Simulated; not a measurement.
# Fe2Sb2Co, a composed functional: a self-consistent calculation at fixed positions

Program: an electronic-structure code (development build), plane waves with its own PAW datasets. The cell is a crystal's, with a point defect. It was generated, and needn't be a real material.

## Input

Lengths are in Å, energies in eV and positions fractional. Keys for the starting density, mixing and convergence are left out.

```yaml
crystal:
  lattice:
    - [2.029108, 3.647005, -0.003995]
    - [-2.068514, 3.669756, -0.024648]
    - [0.026096, -0.020895, 5.345211]
  atoms:
    - { symbol: Fe, position: [0.051967, 0.001351, 0.995675] }
    - { symbol: Fe, position: [0.993957, 0.983845, 0.487317] }
    - { symbol: Sb, position: [0.329196, 0.299134, 0.249338] }
    - { symbol: Sb, position: [0.674661, 0.650575, 0.767798] }
    - { symbol: Co, position: [0.455445, 0.299603, 0.869656] }
kpoints:
  mp_grid: { grid: [5, 5, 4], shift: [0.5, 0.0, 0.0] }
magnetization:
  spin_polarized: false
scf:
  occupations: { method: fermi_dirac }
  lower_state_search: "off"
hamiltonian:
  pseudopotentials: { kind: paw }
  xc:
    exchange: { pbe: { weight: 1.0, kappa: 0.593, mu: 0.2513 } }
    correlation: lda
basis:
  ecutwfc: 420
```

## Result

- Free energy: -27314.9054 eV per cell, -5462.9811 eV per atom (its zero depends on the PAW datasets)
- Energy extrapolated to zero smearing: -27314.7621 eV per cell
- Valence electrons: 79
- k-points at the start of the run: 51
- Spin: not polarised

Electrons near each atom are the smooth valence density's integral over a sphere (radii in Å: Fe 1.40, Sb 1.40, Co 1.39). The spheres may overlap, only waves up to 11 Å⁻¹ are summed, and the values aren't ionic charges.

| Atom | Electrons |
|---|---|
| Fe 1 | 16.09 |
| Fe 2 | 15.63 |
| Sb 3 | 13.56 |
| Sb 4 | 13.56 |
| Co 5 | 17.78 |

Long-wave Fourier components of the smooth valence density, as its integral over the cell times exp(-iG·r), in electrons:

| h k l | d, Å | Re | Im |
|---|---|---|---|
| 0 0 1 | 5.345 | 12.0 | 10.4 |
| 1 1 0 | 3.658 | 13.3 | 9.72 |
| 0 1 0 | 3.592 | 11.9 | -13.4 |
| 1 0 0 | 3.558 | 1.80 | -7.24 |
| 1 1 -1 | 3.030 | -6.00 | 0.61 |
| 1 1 1 | 3.008 | 4.63 | 4.26 |
| 0 1 -1 | 2.998 | 3.57 | -2.91 |
| 1 0 1 | 2.969 | -22.3 | -15.0 |
| 0 1 1 | 2.964 | -9.77 | -14.6 |
| 1 0 -1 | 2.955 | 3.47 | 3.59 |
| 0 0 2 | 2.672 | 4.67 | 16.0 |
| 1 1 -2 | 2.166 | 33.7 | -3.05 |
| 0 1 -2 | 2.157 | 15.4 | 4.40 |
| 1 1 2 | 2.150 | 15.6 | 0.30 |

This state isn't known to be the ground state.
